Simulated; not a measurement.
# V2Cl6Rb2, r2SCAN: a self-consistent calculation at fixed positions

Program: an electronic-structure code (development build), plane waves with its own PAW datasets. The cell is a known structure type with other elements put in, at an estimated volume. It was generated, and needn't be a real material.

## Input

Lengths are in Å, energies in eV and positions fractional. Keys for the starting density, mixing and convergence are left out.

```yaml
crystal:
  lattice:
    - [4.9649944, 0.0, 0.0]
    - [0.0, 4.9649944, 0.0]
    - [0.0, 0.0, 9.9299888]
  atoms:
    - { symbol: V, position: [0.0, 0.0, 0.0], spin: 3.0 }
    - { symbol: V, position: [0.0, 0.0, 0.5], spin: -3.0 }
    - { symbol: Cl, position: [0.5, 0.0, 0.0] }
    - { symbol: Cl, position: [0.5, 0.0, 0.5] }
    - { symbol: Cl, position: [0.0, 0.5, 0.0] }
    - { symbol: Cl, position: [0.0, 0.5, 0.5] }
    - { symbol: Cl, position: [0.0, 0.0, 0.25] }
    - { symbol: Cl, position: [0.0, 0.0, 0.75] }
    - { symbol: Rb, position: [0.5, 0.5, 0.25] }
    - { symbol: Rb, position: [0.5, 0.5, 0.75] }
kpoints:
  mp_grid: { grid: [4, 4, 2], shift: [0.5, 0.5, 0.0] }
magnetization:
  spin_polarized: true
scf:
  occupations: { method: fermi_dirac, width: 0.0729 }
hamiltonian:
  pseudopotentials: { kind: paw }
  xc: r2scan
basis:
  ecutwfc: 500
```

## Result

- Free energy: -18910.5175 eV per cell, -1891.0517 eV per atom (its zero depends on the PAW datasets)
- Energy extrapolated to zero smearing: -18910.5175 eV per cell
- Valence electrons: 86
- k-points at the start of the run: 6
- Spin: collinear
- Total spin moment of the cell: about 0.0 μB

Electrons near each atom are the smooth valence density's integral over a sphere (radii in Å: V 1.40, Cl 1.28, Rb 1.40). The spheres may overlap, only waves up to 11 Å⁻¹ are summed, and the values aren't ionic charges. The spin moments are the program's own, from other spheres that don't overlap.

| Atom | Electrons | Spin moment, μB |
|---|---|---|
| V 1 | 11.92 | 2.48 |
| V 2 | 11.92 | -2.48 |
| Cl 3 | 6.30 | 0.02 |
| Cl 4 | 6.30 | -0.02 |
| Cl 5 | 6.30 | 0.02 |
| Cl 6 | 6.30 | -0.02 |
| Cl 7 | 6.30 | 0.00 |
| Cl 8 | 6.30 | 0.00 |
| Rb 9 | 7.45 | 0.00 |
| Rb 10 | 7.45 | 0.00 |

Long-wave Fourier components of the smooth valence density, as its integral over the cell times exp(-iG·r), in electrons:

| h k l | d, Å | Re | Im |
|---|---|---|---|
| 0 0 2 | 4.965 | 19.4 | 0.00 |
| 0 1 0 | 4.965 | 19.4 | 0.00 |
| 1 0 0 | 4.965 | 19.4 | 0.00 |
| 0 1 2 | 3.511 | 19.6 | 0.00 |
| 0 1 -2 | 3.511 | 19.6 | 0.00 |
| 1 0 2 | 3.511 | 19.6 | 0.00 |
| 1 0 -2 | 3.511 | 19.6 | 0.00 |
| 1 1 0 | 3.511 | 19.6 | 0.00 |
| 1 -1 0 | 3.511 | 19.6 | 0.00 |
| 1 1 2 | 2.866 | -11.4 | 0.00 |
| 1 1 -2 | 2.866 | -11.4 | 0.00 |
| 1 -1 2 | 2.866 | -11.4 | 0.00 |
| 1 -1 -2 | 2.866 | -11.4 | 0.00 |
| 0 0 4 | 2.482 | 35.8 | 0.00 |

This state isn't known to be the ground state.
